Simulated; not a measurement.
# ScHg2O8K3, r2SCAN: a self-consistent calculation at fixed positions

Program: an electronic-structure code (development build), plane waves with its own PAW datasets. The cell is a known structure type with other elements put in, at an estimated volume, with no exact symmetry. It was generated, and needn't be a real material.

## Input

Lengths are in Å, energies in eV and positions fractional. Keys for the starting density, mixing and convergence are left out.

```yaml
crystal:
  lattice:
    - [6.20376421, 0.10880437, 0.21950691]
    - [-3.00765471, 5.09228241, -0.04458027]
    - [0.28466035, 0.09759248, 8.09597069]
  atoms:
    - { symbol: Sc, position: [0.006572, 0.001754, 0.506327] }
    - { symbol: Hg, position: [0.670424, 0.336442, 0.754673] }
    - { symbol: Hg, position: [0.332737, 0.671366, 0.25845] }
    - { symbol: O, position: [0.658177, 0.325566, 0.974269] }
    - { symbol: O, position: [0.336059, 0.662795, 0.034889] }
    - { symbol: O, position: [0.354307, 0.175615, 0.664369] }
    - { symbol: O, position: [0.83184, 0.178355, 0.658897] }
    - { symbol: O, position: [0.8271, 0.652601, 0.655471] }
    - { symbol: O, position: [0.171251, 0.333335, 0.336771] }
    - { symbol: O, position: [0.167389, 0.813684, 0.324599] }
    - { symbol: O, position: [0.655806, 0.827552, 0.332214] }
    - { symbol: K, position: [0.664703, 0.328649, 0.307781] }
    - { symbol: K, position: [0.327842, 0.668923, 0.688331] }
    - { symbol: K, position: [0.012632, 0.010336, 0.005469] }
kpoints:
  mp_grid: { grid: [4, 4, 3], shift: [0.0, 0.5, 0.0] }
magnetization:
  spin_polarized: false
scf:
  occupations: { method: methfessel_paxton, width: 0.0985 }
  lower_state_search: "off"
hamiltonian:
  pseudopotentials: { kind: paw }
  xc: r2scan
basis:
  ecutwfc: 500
```

## Result

- Free energy: -38955.1341 eV per cell, -2782.5096 eV per atom (its zero depends on the PAW datasets)
- Energy extrapolated to zero smearing: -38955.1332 eV per cell
- Valence electrons: 126
- k-points at the start of the run: 24
- Spin: not polarised

Electrons near each atom are the smooth valence density's integral over a sphere (radii in Å: Sc 1.40, Hg 1.40, O 0.95, K 1.40). The spheres may overlap, only waves up to 11 Å⁻¹ are summed, and the values aren't ionic charges.

| Atom | Electrons |
|---|---|
| Sc 1 | 9.45 |
| Hg 2 | 20.14 |
| Hg 3 | 20.35 |
| O 4 | 5.66 |
| O 5 | 5.62 |
| O 6 | 5.64 |
| O 7 | 5.74 |
| O 8 | 5.75 |
| O 9 | 5.71 |
| O 10 | 5.89 |
| O 11 | 5.63 |
| K 12 | 7.82 |
| K 13 | 7.81 |
| K 14 | 7.77 |

Long-wave Fourier components of the smooth valence density, as its integral over the cell times exp(-iG·r), in electrons:

| h k l | d, Å | Re | Im |
|---|---|---|---|
| 0 0 1 | 8.079 | -14.7 | -0.76 |
| 1 0 0 | 5.386 | -9.24 | -0.76 |
| 1 -1 0 | 5.224 | -10.2 | -0.77 |
| 0 1 0 | 5.143 | -9.21 | -0.70 |
| 1 0 1 | 4.640 | -33.8 | 0.69 |
| 1 -1 1 | 4.485 | 20.8 | -0.85 |
| 0 1 1 | 4.384 | 21.3 | -2.00 |
| 1 0 -1 | 4.338 | 19.8 | 0.09 |
| 1 -1 -1 | 4.295 | -32.2 | -1.19 |
| 0 1 -1 | 4.295 | -32.4 | -0.63 |
| 0 0 2 | 4.040 | -30.0 | -0.31 |
| 1 0 2 | 3.351 | 21.7 | -1.88 |
| 1 -1 2 | 3.271 | 24.7 | -0.85 |
| 0 1 2 | 3.213 | 23.5 | -2.72 |

This state isn't known to be the ground state.
